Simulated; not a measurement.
# O2Ru, revPBE0: a self-consistent calculation at fixed positions

Program: an electronic-structure code (development build), plane waves with its own PAW datasets. The cell is a known structure type with other elements put in, at an estimated volume. It was generated, and needn't be a real material.

## Input

Lengths are in Å, energies in eV and positions fractional. Keys for the starting density, mixing and convergence are left out.

```yaml
crystal:
  lattice:
    - [0.0, 2.25656652, 2.25656652]
    - [2.25656652, 0.0, 2.25656652]
    - [2.25656652, 2.25656652, 0.0]
  atoms:
    - { symbol: O, position: [0.25, 0.25, 0.25] }
    - { symbol: O, position: [0.75, 0.75, 0.75] }
    - { symbol: Ru, position: [0.0, 0.0, 0.0], spin: 2.0 }
kpoints:
  mp_grid: { grid: [4, 4, 4], shift: [0, 0, 0] }
magnetization:
  spin_polarized: true
scf:
  occupations: { method: gaussian, width: 0.1254 }
hamiltonian:
  pseudopotentials: { kind: paw }
  xc: revpbe0
basis:
  ecutwfc: 420
```

## Result

The hybrid ran on the mesh above. Its free energy and density were then corrected to a 7×7×7 mesh, by adding the change that a revPBE run showed between the two meshes.

- Free energy: -7016.9732 eV per cell, -2338.9911 eV per atom (its zero depends on the PAW datasets)
- Valence electrons: 28
- k-points at the start of the run: 8
- Spin: collinear, with every site's spin moment under 0.01 μB

Electrons near each atom are the smooth valence density's integral over a sphere (radii in Å: O 0.95, Ru 1.40). The spheres may overlap, only waves up to 11 Å⁻¹ are summed, and the values aren't ionic charges.

| Atom | Electrons |
|---|---|
| O 1 | 6.00 |
| O 2 | 6.00 |
| Ru 3 | 16.66 |

Long-wave Fourier components of the smooth valence density, as the integral over the cell of the density times exp(-iG·r), in electrons:

| h k l | d, Å | Re | Im |
|---|---|---|---|
| 0 1 0 | 2.606 | 8.30 | 0.00 |
| 1 0 0 | 2.606 | 8.30 | 0.00 |
| 1 1 1 | 2.606 | 8.30 | 0.00 |
| 0 0 1 | 2.606 | 8.30 | 0.00 |
| 0 1 1 | 2.257 | -0.10 | 0.00 |
| 1 0 1 | 2.257 | -0.10 | 0.00 |
| 1 1 0 | 2.257 | -0.10 | 0.00 |
| 1 2 1 | 1.596 | 7.82 | 0.00 |
| 2 1 1 | 1.596 | 7.82 | 0.00 |
| 0 1 -1 | 1.596 | 7.82 | 0.00 |
| 1 0 -1 | 1.596 | 7.82 | 0.00 |
| 1 1 2 | 1.596 | 7.82 | 0.00 |
| 1 -1 0 | 1.596 | 7.82 | 0.00 |
| 1 2 2 | 1.361 | 2.31 | 0.00 |

This state isn't known to be the ground state.
